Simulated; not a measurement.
# IHgCl2, a composed functional: a self-consistent calculation at fixed positions

Program: an electronic-structure code (development build), plane waves with its own PAW datasets. The cell is a known structure type with other elements put in, at an estimated volume. It was generated, and needn't be a real material.

## Input

Lengths are in Å, energies in eV and positions fractional. Keys for the starting density, mixing and convergence are left out.

```yaml
crystal:
  lattice:
    - [5.159191, 0.0, 0.0]
    - [1.70774, 4.868356, 0.0]
    - [1.70774, 1.210707, 4.71541]
  atoms:
    - { symbol: I, position: [0.5, 0.5, 0.5] }
    - { symbol: Hg, position: [0.0, 0.0, 0.0] }
    - { symbol: Cl, position: [0.2913, 0.2913, 0.2913] }
    - { symbol: Cl, position: [0.7087, 0.7087, 0.7087] }
kpoints:
  mp_grid: { grid: [2, 2, 2], shift: [0, 0, 0] }
magnetization:
  spin_polarized: false
scf:
  occupations: { method: cold, width: 0.0264 }
hamiltonian:
  pseudopotentials: { kind: paw }
  xc:
    exchange: pbe
    correlation: pbe
    exx: { coeff: 0.365, omega: 0.202 }
basis:
  ecutwfc: 420
```

## Result

The hybrid ran on the mesh above. Its free energy and density were then corrected to a 4×4×4 mesh, by adding the change that a PBE run showed between the two meshes.

- Free energy: -23498.0876 eV per cell, -5874.5219 eV per atom (its zero depends on the PAW datasets)
- Valence electrons: 51
- k-points at the start of the run: 4
- Spin: not polarised

Electrons near each atom are the smooth valence density's integral over a sphere (radii in Å: I 1.40, Hg 1.40, Cl 1.28). The spheres may overlap, only waves up to 11 Å⁻¹ are summed, and the values aren't ionic charges.

| Atom | Electrons |
|---|---|
| I 1 | 15.09 |
| Hg 2 | 18.26 |
| Cl 3 | 6.23 |
| Cl 4 | 6.23 |

Long-wave Fourier components of the smooth valence density, as its integral over the cell times exp(-iG·r), in electrons:

| h k l | d, Å | Re | Im |
|---|---|---|---|
| 0 0 1 | 4.715 | 0.06 | 0.00 |
| 0 1 0 | 4.715 | 0.06 | 0.00 |
| 1 0 0 | 4.715 | 0.06 | 0.00 |
| 0 1 1 | 3.847 | 18.7 | 0.00 |
| 1 0 1 | 3.847 | 18.7 | 0.00 |
| 1 1 0 | 3.847 | 18.7 | 0.00 |
| 1 1 1 | 3.840 | 9.02 | 0.00 |
| 0 1 -1 | 2.984 | 29.2 | 0.00 |
| 1 0 -1 | 2.984 | 29.2 | 0.00 |
| 1 -1 0 | 2.984 | 29.2 | 0.00 |
| 1 1 -1 | 2.521 | 0.94 | 0.00 |
| 1 -1 1 | 2.521 | 0.94 | 0.00 |
| 1 -1 -1 | 2.521 | 0.94 | 0.00 |
| 1 1 2 | 2.516 | 22.0 | 0.00 |

This state isn't known to be the ground state.
